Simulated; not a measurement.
# LuNi5, PBE: a self-consistent calculation at fixed positions

Program: an electronic-structure code (development build), plane waves with its own PAW datasets. The cell is strained, with displaced atoms. It was generated, and needn't be a real material.

## Input

Lengths are in Å, energies in eV and positions fractional. Keys for the starting density, mixing and convergence are left out.

```yaml
crystal:
  lattice:
    - [4.805172, 0.007025, 0.005493]
    - [-2.396502, 4.161259, -0.00135]
    - [0.00451, 0.001324, 3.94397]
  atoms:
    - { symbol: Lu, position: [0.001665, 0.991228, 0.004297] }
    - { symbol: Ni, position: [0.529192, 0.006368, 0.48353] }
    - { symbol: Ni, position: [0.497351, 0.492352, 0.497123] }
    - { symbol: Ni, position: [0.000896, 0.504058, 0.520689] }
    - { symbol: Ni, position: [0.349467, 0.660601, 0.997713] }
    - { symbol: Ni, position: [0.667953, 0.316723, 0.954482] }
kpoints:
  mp_grid: { grid: [4, 4, 5], shift: [0.5, 0.5, 0.0] }
magnetization:
  spin_polarized: false
scf:
  occupations: { method: cold, width: 0.0517 }
  lower_state_search: "off"
hamiltonian:
  pseudopotentials: { kind: paw }
  xc: pbe
basis:
  ecutwfc: 420
```

## Result

- Free energy: -43932.5409 eV per cell, -7322.0902 eV per atom (its zero depends on the PAW datasets)
- Energy extrapolated to zero smearing: -43932.5413 eV per cell
- Valence electrons: 115
- k-points at the start of the run: 40
- Spin: not polarised

Electrons near each atom are the smooth valence density's integral over a sphere (radii in Å: Lu 1.40, Ni 1.38). The spheres may overlap, only waves up to 11 Å⁻¹ are summed, and the values aren't ionic charges.

| Atom | Electrons |
|---|---|
| Lu 1 | 22.99 |
| Ni 2 | 18.00 |
| Ni 3 | 17.98 |
| Ni 4 | 18.01 |
| Ni 5 | 17.97 |
| Ni 6 | 18.06 |

Long-wave Fourier components of the smooth valence density, as its integral over the cell times exp(-iG·r), in electrons:

| h k l | d, Å | Re | Im |
|---|---|---|---|
| 1 0 0 | 4.168 | -11.7 | 3.18 |
| 0 1 0 | 4.165 | -9.87 | -0.89 |
| 1 -1 0 | 4.157 | -10.2 | 2.00 |
| 0 0 1 | 3.944 | 4.16 | 4.10 |
| 1 0 1 | 2.868 | 12.9 | -1.08 |
| 0 1 1 | 2.865 | 20.8 | -3.59 |
| 1 -1 1 | 2.864 | 20.2 | -3.59 |
| 0 1 -1 | 2.863 | 14.4 | 6.30 |
| 1 0 -1 | 2.861 | 18.6 | -2.88 |
| 1 -1 -1 | 2.859 | 14.0 | 3.13 |
| 1 1 0 | 2.407 | 26.9 | 4.85 |
| 2 -1 0 | 2.403 | 25.5 | -9.26 |
| 1 -2 0 | 2.401 | 26.2 | -3.75 |
| 2 0 0 | 2.084 | 35.7 | -2.92 |

This state isn't known to be the ground state.
